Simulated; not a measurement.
# Ni2Sn2, PBE: a self-consistent calculation at fixed positions

Program: an electronic-structure code (development build), plane waves with its own PAW datasets. The cell is strained, with displaced atoms. It was generated, and needn't be a real material.

## Input

Lengths are in Å, energies in eV and positions fractional. Keys for the starting density, mixing and convergence are left out.

```yaml
crystal:
  lattice:
    - [1.927634, 3.453198, -0.011679]
    - [-1.904919, 3.440083, -0.01098]
    - [-0.000885, -0.016556, 4.929408]
  atoms:
    - { symbol: Ni, position: [0.951992, 0.069093, 0.020104] }
    - { symbol: Ni, position: [0.974682, 0.031483, 0.535679] }
    - { symbol: Sn, position: [0.30614, 0.336894, 0.249989] }
    - { symbol: Sn, position: [0.707752, 0.627287, 0.728624] }
kpoints:
  mp_grid: { grid: [5, 5, 4], shift: [0.0, 0.5, 0.5] }
magnetization:
  spin_polarized: false
scf:
  occupations: { method: fermi_dirac }
  lower_state_search: "off"
hamiltonian:
  pseudopotentials: { kind: paw }
  xc: pbe
basis:
  ecutwfc: 420
```

## Result

- Free energy: -23727.7532 eV per cell, -5931.9383 eV per atom (its zero depends on the PAW datasets)
- Energy extrapolated to zero smearing: -23727.7164 eV per cell
- Valence electrons: 64
- k-points at the start of the run: 50
- Spin: not polarised

Electrons near each atom are the smooth valence density's integral over a sphere (radii in Å: Ni 1.38, Sn 1.40). The spheres may overlap, only waves up to 11 Å⁻¹ are summed, and the values aren't ionic charges.

| Atom | Electrons |
|---|---|
| Ni 1 | 18.03 |
| Ni 2 | 18.17 |
| Sn 3 | 12.48 |
| Sn 4 | 12.61 |

Long-wave Fourier components of the smooth valence density, as its integral over the cell times exp(-iG·r), in electrons:

| h k l | d, Å | Re | Im |
|---|---|---|---|
| 0 0 1 | 4.929 | -1.21 | 1.46 |
| 1 1 0 | 3.446 | 18.6 | -3.21 |
| 1 0 0 | 3.359 | 22.5 | 6.81 |
| 0 1 0 | 3.340 | 16.2 | -10.1 |
| 1 1 -1 | 2.833 | -11.9 | -2.55 |
| 1 1 1 | 2.816 | 13.1 | 1.85 |
| 1 0 -1 | 2.780 | 14.4 | -1.11 |
| 1 0 1 | 2.771 | -14.3 | 2.81 |
| 0 1 -1 | 2.769 | 11.9 | -3.77 |
| 0 1 1 | 2.761 | -11.9 | -3.62 |
| 0 0 2 | 2.465 | 9.53 | -10.2 |
| 1 1 -2 | 2.011 | 27.1 | 4.95 |
| 1 1 2 | 1.998 | 23.5 | -7.88 |
| 1 0 -2 | 1.990 | 19.2 | 11.1 |

This state isn't known to be the ground state.
